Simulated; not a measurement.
# I4Bi4, PBE: a self-consistent calculation at fixed positions

Program: an electronic-structure code (development build), plane waves with its own PAW datasets. The cell matches entry 1528276 of the Crystallography Open Database, at 1.031 times its volume per atom.

## Input

Lengths are in Å, energies in eV and positions fractional. Keys for the starting density, mixing and convergence are left out.

```yaml
crystal:
  lattice:
    - [0.0, 4.475295, 0.0]
    - [7.266545, -2.237647, 0.0]
    - [3.252782, 0.0, -10.08888]
  atoms:
    - { symbol: I, position: [0.8596, 0.7192, 0.6153] }
    - { symbol: I, position: [0.1404, 0.2808, 0.3847] }
    - { symbol: Bi, position: [0.1993, 0.3986, 0.7156] }
    - { symbol: Bi, position: [0.8007, 0.6014, 0.2844] }
    - { symbol: Bi, position: [0.825, 0.65, 0.9845] }
    - { symbol: Bi, position: [0.175, 0.35, 0.0155] }
    - { symbol: I, position: [0.5375, 0.075, 0.7832] }
    - { symbol: I, position: [0.4625, 0.925, 0.2168] }
kpoints:
  mp_grid: { grid: [4, 3, 2], shift: [0.5, 0.5, 0.5] }
magnetization:
  spin_polarized: false
scf:
  occupations: { method: fermi_dirac }
  lower_state_search: "off"
hamiltonian:
  pseudopotentials: { kind: paw }
  xc: pbe
basis:
  ecutwfc: 420
```

## Result

- Free energy: -79640.1873 eV per cell, -9955.0234 eV per atom (its zero depends on the PAW datasets)
- Energy extrapolated to zero smearing: -79640.1863 eV per cell
- Valence electrons: 128
- k-points at the start of the run: 12
- Spin: not polarised

Electrons near each atom are the smooth valence density's integral over a sphere (radii in Å: I 1.40, Bi 1.40). The spheres may overlap, only waves up to 11 Å⁻¹ are summed, and the values aren't ionic charges.

| Atom | Electrons |
|---|---|
| I 1 | 15.05 |
| I 2 | 15.05 |
| Bi 3 | 12.64 |
| Bi 4 | 12.64 |
| Bi 5 | 12.78 |
| Bi 6 | 12.78 |
| I 7 | 15.04 |
| I 8 | 15.04 |

Long-wave Fourier components of the smooth valence density, as its integral over the cell times exp(-iG·r), in electrons:

| h k l | d, Å | Re | Im |
|---|---|---|---|
| 0 0 1 | 10.089 | 4.44 | 0.00 |
| 0 1 0 | 6.916 | -14.8 | 0.00 |
| 0 1 1 | 6.752 | 5.84 | 0.00 |
| 0 0 2 | 5.044 | -19.9 | 0.00 |
| 0 1 -1 | 5.030 | -6.39 | 0.00 |
| 0 1 2 | 4.844 | 2.84 | 0.00 |
| 1 0 0 | 4.258 | 7.45 | 0.00 |
| 1 -1 0 | 4.258 | 7.45 | 0.00 |
| 1 0 1 | 4.063 | -10.5 | 0.00 |
| 1 -1 -1 | 4.063 | -10.5 | 0.00 |
| 1 0 -1 | 3.796 | -7.22 | 0.00 |
| 1 -1 1 | 3.796 | -7.22 | 0.00 |
| 0 2 1 | 3.631 | 20.8 | 0.00 |
| 0 1 -2 | 3.585 | -36.0 | 0.00 |

This state isn't known to be the ground state.
